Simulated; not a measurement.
# RbF, r2SCAN: a self-consistent calculation at fixed positions

Program: an electronic-structure code (development build), plane waves with its own PAW datasets. The system is an isolated atom, molecule or cluster in a periodic box.

## Input

Lengths are in Å, energies in eV and positions fractional. Keys for the starting density, mixing and convergence are left out.

```yaml
crystal:
  lattice:
    - [9.976537, 0.0, 0.0]
    - [0.0, 10.303649, 0.0]
    - [0.0, 0.0, 11.691131]
  atoms:
    - { symbol: Rb, position: [0.959837, 0.763443, 0.076066] }
    - { symbol: F, position: [0.936657, 0.583514, 0.816446] }
kpoints:
  mp_grid: { grid: [1, 1, 1], shift: [0.0, 0.0, 0.0] }
magnetization:
  spin_polarized: false
scf:
  occupations: { method: gaussian, width: 0.0815 }
  lower_state_search: "off"
hamiltonian:
  pseudopotentials: { kind: paw }
  xc: r2scan
basis:
  ecutwfc: 500
```

## Result

- Free energy: -4086.8884 eV per cell, -2043.4442 eV per atom (its zero depends on the PAW datasets)
- Energy extrapolated to zero smearing: -4086.8884 eV per cell
- Valence electrons: 16
- k-points at the start of the run: 1
- Spin: not polarised

Electrons near each atom are the smooth valence density's integral over a sphere (radii in Å: Rb 1.40, F 0.96). The spheres may overlap, only waves up to 11 Å⁻¹ are summed, and the values aren't ionic charges.

| Atom | Electrons |
|---|---|
| Rb 1 | 7.41 |
| F 2 | 6.62 |

Long-wave Fourier components of the smooth valence density, as its integral over the cell times exp(-iG·r), in electrons:

| h k l | d, Å | Re | Im |
|---|---|---|---|
| 0 0 1 | 11.691 | 10.0 | 3.48 |
| 0 1 0 | 10.304 | -5.96 | 11.5 |
| 1 0 0 | 9.976 | 14.4 | 4.86 |
| 0 1 1 | 7.730 | -2.16 | 1.82 |
| 0 1 -1 | 7.730 | -2.02 | 14.2 |
| 1 0 1 | 7.589 | 7.27 | 5.80 |
| 1 0 -1 | 7.589 | 10.9 | -0.21 |
| 1 1 0 | 7.167 | -8.51 | 8.05 |
| 1 -1 0 | 7.167 | -2.06 | -12.7 |
| 1 1 1 | 6.111 | -1.65 | 0.41 |
| 1 1 -1 | 6.111 | -6.23 | 12.4 |
| 1 -1 1 | 6.111 | 2.50 | -13.1 |
| 1 -1 -1 | 6.111 | -2.00 | -3.10 |
| 0 0 2 | 5.846 | -0.86 | -0.22 |

This state isn't known to be the ground state.
